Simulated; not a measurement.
# S4Ga2Mn2, revPBE +U: a self-consistent calculation at fixed positions

Program: an electronic-structure code (development build), plane waves with its own PAW datasets. The cell is a known structure type with other elements put in, at an estimated volume. It was generated, and needn't be a real material.

## Input

Lengths are in Å, energies in eV and positions fractional. Keys for the starting density, mixing and convergence are left out.

```yaml
crystal:
  lattice:
    - [1.75838053, 3.04560637, 0.0]
    - [-3.51676308, 4.06080815, 6.53589787]
    - [1.75838053, 1.01520178, 6.53589787]
  atoms:
    - { symbol: S, position: [0.104, 0.632, 0.16] }
    - { symbol: S, position: [0.604, 0.132, 0.66] }
    - { symbol: S, position: [0.396, 0.868, 0.34] }
    - { symbol: S, position: [0.896, 0.368, 0.84] }
    - { symbol: Ga, position: [0.25, 0.25, 0.25] }
    - { symbol: Ga, position: [0.75, 0.75, 0.75] }
    - { symbol: Mn, position: [0.0, 0.0, 0.0], spin: 4.5, spin_axis: [-0.00757, 0.99985, -0.0156] }
    - { symbol: Mn, position: [0.5, 0.5, 0.5], spin: 4.5, spin_axis: [-0.24853, -0.21975, -0.94337] }
kpoints:
  mp_grid: { grid: [5, 3, 4], shift: [0.0, 0.0, 0.0] }
magnetization:
  noncollinear: true
  spin_orbit: false
scf:
  occupations: { method: fermi_dirac }
hamiltonian:
  pseudopotentials: { kind: paw }
  xc: revpbe
  hubbard:
    projectors: all-electron-ortho-atomic
    sites: [{ species: Mn, l: d, u_eff: 1.96 }]
basis:
  ecutwfc: 420
```

## Result

- Free energy: -18998.3614 eV per cell, -2374.7952 eV per atom (its zero depends on the PAW datasets)
- Energy extrapolated to zero smearing: -18998.3187 eV per cell
- Valence electrons: 80
- k-points at the start of the run: 31
- Spin: spinor wavefunctions
- Total spin moment of the cell: about (-1.7, 5.1, -6.3) μB

Electrons near each atom are the smooth valence density's integral over a sphere (radii in Å: S 1.32, Ga 1.40, Mn 1.40). The spheres may overlap, only waves up to 11 Å⁻¹ are summed, and the values aren't ionic charges. The spin moments are the program's own, under a smooth weight round each atom that overlaps its neighbours', so an atom can show some of a neighbour's spin and they needn't add up to the total.

| Atom | Electrons | Spin moment (x, y, z), μB |
|---|---|---|
| S 1 | 5.40 | -0.01, 0.02, -0.02 |
| S 2 | 5.40 | -0.01, 0.02, -0.02 |
| S 3 | 5.40 | -0.01, 0.02, -0.02 |
| S 4 | 5.40 | -0.01, 0.02, -0.02 |
| Ga 5 | 11.65 | 0.00, -0.01, 0.01 |
| Ga 6 | 11.65 | 0.00, -0.01, 0.01 |
| Mn 7 | 14.32 | -0.77, 2.34, -2.86 |
| Mn 8 | 14.32 | -0.77, 2.33, -2.87 |

Eigenvalues of the Hubbard occupation matrices (spin and orbital together):

- Mn 7 3d: 0.06 0.06 0.06 0.22 0.22 0.91 0.91 0.99 0.99 0.99
- Mn 8 3d: 0.06 0.06 0.06 0.22 0.22 0.91 0.91 0.99 0.99 0.99

Long-wave Fourier components of the smooth valence density, as its integral over the cell times exp(-iG·r), in electrons:

| h k l | d, Å | Re | Im |
|---|---|---|---|
| 0 1 1 | 6.536 | 8.99 | 0.00 |
| 0 2 2 | 3.268 | 30.0 | 0.00 |
| 1 1 0 | 3.010 | 1.62 | 0.00 |
| 0 2 0 | 3.010 | 1.63 | 0.00 |
| 1 0 1 | 3.010 | 1.62 | 0.00 |
| 1 2 1 | 2.909 | 28.2 | 0.00 |
| 0 1 -1 | 2.909 | 28.2 | 0.00 |
| 1 -1 0 | 2.909 | 28.2 | 0.00 |
| 1 0 -1 | 2.587 | 42.7 | 0.00 |
| 0 3 1 | 2.587 | 42.7 | 0.00 |
| 1 1 2 | 2.587 | 42.7 | 0.00 |
| 1 3 2 | 2.405 | -0.89 | 0.00 |
| 0 0 2 | 2.405 | -0.89 | 0.00 |
| 1 -2 -1 | 2.405 | -0.89 | 0.00 |

This state isn't known to be the ground state.
